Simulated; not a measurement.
# As4B2Rb5, BLYP: a self-consistent calculation at fixed positions

Program: an electronic-structure code (development build), plane waves with its own PAW datasets. The cell is a crystal's, with a point defect. It was generated, and needn't be a real material.

## Input

Lengths are in Å, energies in eV and positions fractional. Keys for the starting density, mixing and convergence are left out.

```yaml
crystal:
  lattice:
    - [4.843575, 4.693757, 0.067486]
    - [4.851636, -4.702099, 0.011923]
    - [3.369704, -0.055942, -8.902014]
  atoms:
    - { symbol: As, position: [0.103874, 0.651758, 0.633723] }
    - { symbol: As, position: [0.33624, 0.916985, 0.863207] }
    - { symbol: As, position: [0.924198, 0.336608, 0.354031] }
    - { symbol: As, position: [0.660938, 0.093401, 0.150741] }
    - { symbol: B, position: [0.232393, 0.770318, 0.733254] }
    - { symbol: B, position: [0.778356, 0.213857, 0.262762] }
    - { symbol: Rb, position: [0.156144, 0.843297, 0.251221] }
    - { symbol: Rb, position: [0.837955, 0.156556, 0.757307] }
    - { symbol: Rb, position: [0.355901, 0.232642, 0.512103] }
    - { symbol: Rb, position: [0.641354, 0.748293, 0.489657] }
    - { symbol: Rb, position: [0.235204, 0.350839, 0.017635] }
kpoints:
  mp_grid: { grid: [3, 3, 2], shift: [0.5, 0.5, 0.5] }
magnetization:
  spin_polarized: false
scf:
  occupations: { method: fermi_dirac }
  lower_state_search: "off"
hamiltonian:
  pseudopotentials: { kind: paw }
  xc: blyp
basis:
  ecutwfc: 420
```

## Result

- Free energy: -36181.0486 eV per cell, -3289.1862 eV per atom (its zero depends on the PAW datasets)
- Energy extrapolated to zero smearing: -36180.9312 eV per cell
- Valence electrons: 111
- k-points at the start of the run: 9
- Spin: not polarised

Electrons near each atom are the smooth valence density's integral over a sphere (radii in Å: As 1.40, B 1.15, Rb 1.40). The spheres may overlap, only waves up to 11 Å⁻¹ are summed, and the values aren't ionic charges.

| Atom | Electrons |
|---|---|
| As 1 | 14.37 |
| As 2 | 14.07 |
| As 3 | 14.35 |
| As 4 | 14.28 |
| B 5 | 2.97 |
| B 6 | 3.15 |
| Rb 7 | 7.46 |
| Rb 8 | 7.45 |
| Rb 9 | 7.47 |
| Rb 10 | 7.47 |
| Rb 11 | 7.45 |

Long-wave Fourier components of the smooth valence density, as its integral over the cell times exp(-iG·r), in electrons:

| h k l | d, Å | Re | Im |
|---|---|---|---|
| 0 0 1 | 8.929 | -8.69 | -2.31 |
| 1 0 0 | 6.543 | 9.04 | -9.37 |
| 0 1 0 | 6.527 | 13.8 | -7.09 |
| 0 1 1 | 6.063 | -2.49 | -6.56 |
| 1 0 1 | 6.013 | 8.52 | -7.15 |
| 1 1 1 | 4.776 | 5.06 | 3.31 |
| 1 0 -1 | 4.759 | -34.7 | -3.57 |
| 0 1 -1 | 4.723 | 38.4 | -5.35 |
| 1 -1 0 | 4.698 | -40.7 | 5.85 |
| 1 1 0 | 4.548 | 0.91 | 2.75 |
| 0 0 2 | 4.464 | -8.66 | -0.77 |
| 0 1 2 | 4.225 | -6.36 | 1.15 |
| 1 0 2 | 4.187 | -10.6 | -7.05 |
| 1 -1 -1 | 4.178 | -11.1 | 2.32 |

This state isn't known to be the ground state.
